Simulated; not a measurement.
# Mn2I4, PBE: a self-consistent calculation at fixed positions

Program: an electronic-structure code (development build), plane waves with its own PAW datasets. The cell is strained, with displaced atoms. It was generated, and needn't be a real material.

## Input

Lengths are in Å, energies in eV and positions fractional. Keys for the starting density, mixing and convergence are left out.

```yaml
crystal:
  lattice:
    - [6.424718, 3.709378, 0.001101]
    - [-2.14153, 3.709304, 0.000798]
    - [0.000248, 0.001655, 7.020433]
  atoms:
    - { symbol: Mn, position: [0.996789, 0.020889, 0.004798] }
    - { symbol: Mn, position: [0.506884, 0.504388, 0.015327] }
    - { symbol: I, position: [0.177962, 0.48433, 0.261639] }
    - { symbol: I, position: [0.665752, 0.003909, 0.281829] }
    - { symbol: I, position: [0.334467, 0.017285, 0.743921] }
    - { symbol: I, position: [0.833378, 0.495717, 0.763236] }
kpoints:
  mp_grid: { grid: [3, 4, 3], shift: [0.5, 0.5, 0.5] }
magnetization:
  spin_polarized: false
scf:
  occupations: { method: fermi_dirac }
  lower_state_search: "off"
hamiltonian:
  pseudopotentials: { kind: paw }
  xc: pbe
basis:
  ecutwfc: 420
```

## Result

- Free energy: -37845.3925 eV per cell, -6307.5654 eV per atom (its zero depends on the PAW datasets)
- Energy extrapolated to zero smearing: -37845.1109 eV per cell
- Valence electrons: 98
- k-points at the start of the run: 18
- Spin: not polarised

Electrons near each atom are the smooth valence density's integral over a sphere (radii in Å: Mn 1.40, I 1.40). The spheres may overlap, only waves up to 11 Å⁻¹ are summed, and the values aren't ionic charges.

| Atom | Electrons |
|---|---|
| Mn 1 | 13.77 |
| Mn 2 | 13.76 |
| I 3 | 14.99 |
| I 4 | 14.98 |
| I 5 | 14.98 |
| I 6 | 14.99 |

Long-wave Fourier components of the smooth valence density, as its integral over the cell times exp(-iG·r), in electrons:

| h k l | d, Å | Re | Im |
|---|---|---|---|
| 1 0 0 | 7.419 | -1.13 | 0.35 |
| 0 0 1 | 7.020 | 24.1 | -1.47 |
| 1 0 1 | 5.100 | 1.22 | 2.37 |
| 1 0 -1 | 5.098 | 2.49 | -0.75 |
| 0 1 0 | 4.283 | -0.11 | -4.60 |
| 2 0 0 | 3.709 | -1.77 | 0.43 |
| 1 1 0 | 3.709 | -1.64 | -1.56 |
| 1 -1 0 | 3.709 | 1.58 | 1.86 |
| 0 1 1 | 3.657 | -2.81 | -0.16 |
| 0 1 -1 | 3.656 | -3.08 | -1.93 |
| 0 0 2 | 3.510 | -22.2 | 4.31 |
| 1 1 1 | 3.280 | 59.3 | -7.16 |
| 2 0 1 | 3.280 | -13.8 | 2.28 |
| 1 -1 -1 | 3.280 | -15.7 | 0.65 |

This state isn't known to be the ground state.
